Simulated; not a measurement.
# In2Be2Na3Zn4As3, PBE: a self-consistent calculation at fixed positions

Program: an electronic-structure code (development build), plane waves with its own PAW datasets. The cell is a stack of two films. It was generated, and needn't be a real material.

## Input

Lengths are in Å, energies in eV and positions fractional. Keys for the starting density, mixing and convergence are left out.

```yaml
crystal:
  lattice:
    - [9.670153, -0.029335, -0.210574]
    - [-0.355439, -4.10936, -0.017323]
    - [-0.167378, 0.050182, 7.941013]
  atoms:
    - { symbol: In, position: [0.951954, 0.65913, 0.324569] }
    - { symbol: In, position: [0.441835, 0.648851, 0.061746] }
    - { symbol: Be, position: [0.444087, 0.619945, 0.328636] }
    - { symbol: Be, position: [0.951258, 0.614686, 0.072265] }
    - { symbol: Na, position: [0.714925, 0.164346, 0.195911] }
    - { symbol: Na, position: [0.207793, 0.139395, 0.209819] }
    - { symbol: Na, position: [0.330658, 0.313893, 0.523398] }
    - { symbol: Zn, position: [0.088747, 0.221931, 0.796817] }
    - { symbol: Zn, position: [0.53459, 0.915363, 0.692628] }
    - { symbol: Zn, position: [0.709266, 0.511846, 0.889723] }
    - { symbol: Zn, position: [0.931497, 0.607486, 0.596121] }
    - { symbol: As, position: [0.485764, 0.387443, 0.854298] }
    - { symbol: As, position: [0.134126, 0.734126, 0.646219] }
    - { symbol: As, position: [0.825109, 0.070262, 0.752025] }
kpoints:
  mp_grid: { grid: [2, 5, 3], shift: [0.5, 0.5, 0.0] }
magnetization:
  spin_polarized: false
scf:
  occupations: { method: fermi_dirac }
  lower_state_search: "off"
hamiltonian:
  pseudopotentials: { kind: paw }
  xc: pbe
basis:
  ecutwfc: 420
```

## Result

- Free energy: -43674.0074 eV per cell, -3119.5720 eV per atom (its zero depends on the PAW datasets)
- Energy extrapolated to zero smearing: -43673.9263 eV per cell
- Valence electrons: 150
- k-points at the start of the run: 15
- Spin: not polarised

Electrons near each atom are the smooth valence density's integral over a sphere (radii in Å: In 1.40, Be 1.31, Na 1.40, Zn 1.40, As 1.40). The spheres may overlap, only waves up to 11 Å⁻¹ are summed, and the values aren't ionic charges.

| Atom | Electrons |
|---|---|
| In 1 | 11.83 |
| In 2 | 12.08 |
| Be 3 | 1.67 |
| Be 4 | 1.74 |
| Na 5 | 8.24 |
| Na 6 | 8.25 |
| Na 7 | 8.43 |
| Zn 8 | 11.26 |
| Zn 9 | 11.15 |
| Zn 10 | 11.49 |
| Zn 11 | 12.07 |
| As 12 | 14.87 |
| As 13 | 14.47 |
| As 14 | 14.05 |

Long-wave Fourier components of the smooth valence density, as its integral over the cell times exp(-iG·r), in electrons:

| h k l | d, Å | Re | Im |
|---|---|---|---|
| 1 0 0 | 9.630 | 4.34 | 4.87 |
| 0 0 1 | 7.935 | 1.70 | 39.1 |
| 1 0 -1 | 6.260 | -19.2 | 11.2 |
| 1 0 1 | 5.997 | -32.6 | 9.91 |
| 2 0 0 | 4.815 | 15.3 | 2.76 |
| 2 0 -1 | 4.199 | -12.1 | -19.8 |
| 0 1 0 | 4.110 | -13.4 | -0.67 |
| 2 0 1 | 4.039 | 7.28 | 6.10 |
| 0 0 2 | 3.967 | -31.7 | -9.64 |
| 1 -1 0 | 3.900 | 5.51 | -7.43 |
| 1 0 -2 | 3.726 | -1.84 | -5.07 |
| 1 1 0 | 3.671 | 2.42 | 10.7 |
| 0 1 -1 | 3.668 | -8.02 | -13.8 |
| 0 1 1 | 3.631 | -3.52 | -13.2 |

This state isn't known to be the ground state.
